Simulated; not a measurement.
# Ge2Au2Y2, r2SCAN: a self-consistent calculation at fixed positions

Program: an electronic-structure code (development build), plane waves with its own PAW datasets. The cell matches entry 1510171 of the Crystallography Open Database, at 1.016 times its volume per atom.

## Input

Lengths are in Å, energies in eV and positions fractional. Keys for the starting density, mixing and convergence are left out.

```yaml
crystal:
  lattice:
    - [2.216531, 3.839143, 0.0]
    - [-2.216531, 3.839143, 0.0]
    - [0.0, 0.0, 7.346822]
  atoms:
    - { symbol: Ge, position: [0.3333, 0.3334, 0.825] }
    - { symbol: Ge, position: [0.6666, 0.6667, 0.325] }
    - { symbol: Au, position: [0.3333, 0.3334, 0.25] }
    - { symbol: Au, position: [0.6666, 0.6667, 0.75] }
    - { symbol: "Y", position: [0.0, 0.0, 0.0341] }
    - { symbol: "Y", position: [0.0, 0.0, 0.5341] }
kpoints:
  mp_grid: { grid: [5, 5, 3], shift: [0.0, 0.0, 0.5] }
magnetization:
  spin_polarized: false
scf:
  occupations: { method: fermi_dirac, width: 0.0172 }
  lower_state_search: "off"
hamiltonian:
  pseudopotentials: { kind: paw }
  xc: r2scan
basis:
  ecutwfc: 500
```

## Result

- Free energy: -42657.8225 eV per cell, -7109.6371 eV per atom (its zero depends on the PAW datasets)
- Energy extrapolated to zero smearing: -42657.8206 eV per cell
- Valence electrons: 88
- k-points at the start of the run: 24
- Spin: not polarised

Electrons near each atom are the smooth valence density's integral over a sphere (radii in Å: Ge 1.40, Au 1.40, Y 1.40). The spheres may overlap, only waves up to 11 Å⁻¹ are summed, and the values aren't ionic charges.

| Atom | Electrons |
|---|---|
| Ge 1 | 13.11 |
| Ge 2 | 13.11 |
| Au 3 | 18.08 |
| Au 4 | 18.08 |
| Y 5 | 8.82 |
| Y 6 | 8.82 |

Long-wave Fourier components of the smooth valence density, as its integral over the cell times exp(-iG·r), in electrons:

| h k l | d, Å | Re | Im |
|---|---|---|---|
| 0 1 0 | 3.839 | -11.8 | 0.01 |
| 1 0 0 | 3.839 | -11.8 | -0.01 |
| 1 1 0 | 3.839 | -11.7 | 0.00 |
| 0 0 2 | 3.673 | -28.3 | 12.1 |
| 0 1 1 | 3.403 | -6.47 | -8.23 |
| 0 1 -1 | 3.403 | 6.47 | -8.23 |
| 1 0 1 | 3.403 | -6.47 | -8.23 |
| 1 0 -1 | 3.403 | 6.47 | -8.23 |
| 1 1 1 | 3.403 | 6.47 | 8.23 |
| 1 1 -1 | 3.403 | -6.47 | 8.23 |
| 0 1 2 | 2.654 | 23.7 | -11.0 |
| 0 1 -2 | 2.654 | 23.7 | 11.0 |
| 1 0 2 | 2.654 | 23.7 | -11.0 |
| 1 0 -2 | 2.654 | 23.7 | 11.0 |

This state isn't known to be the ground state.
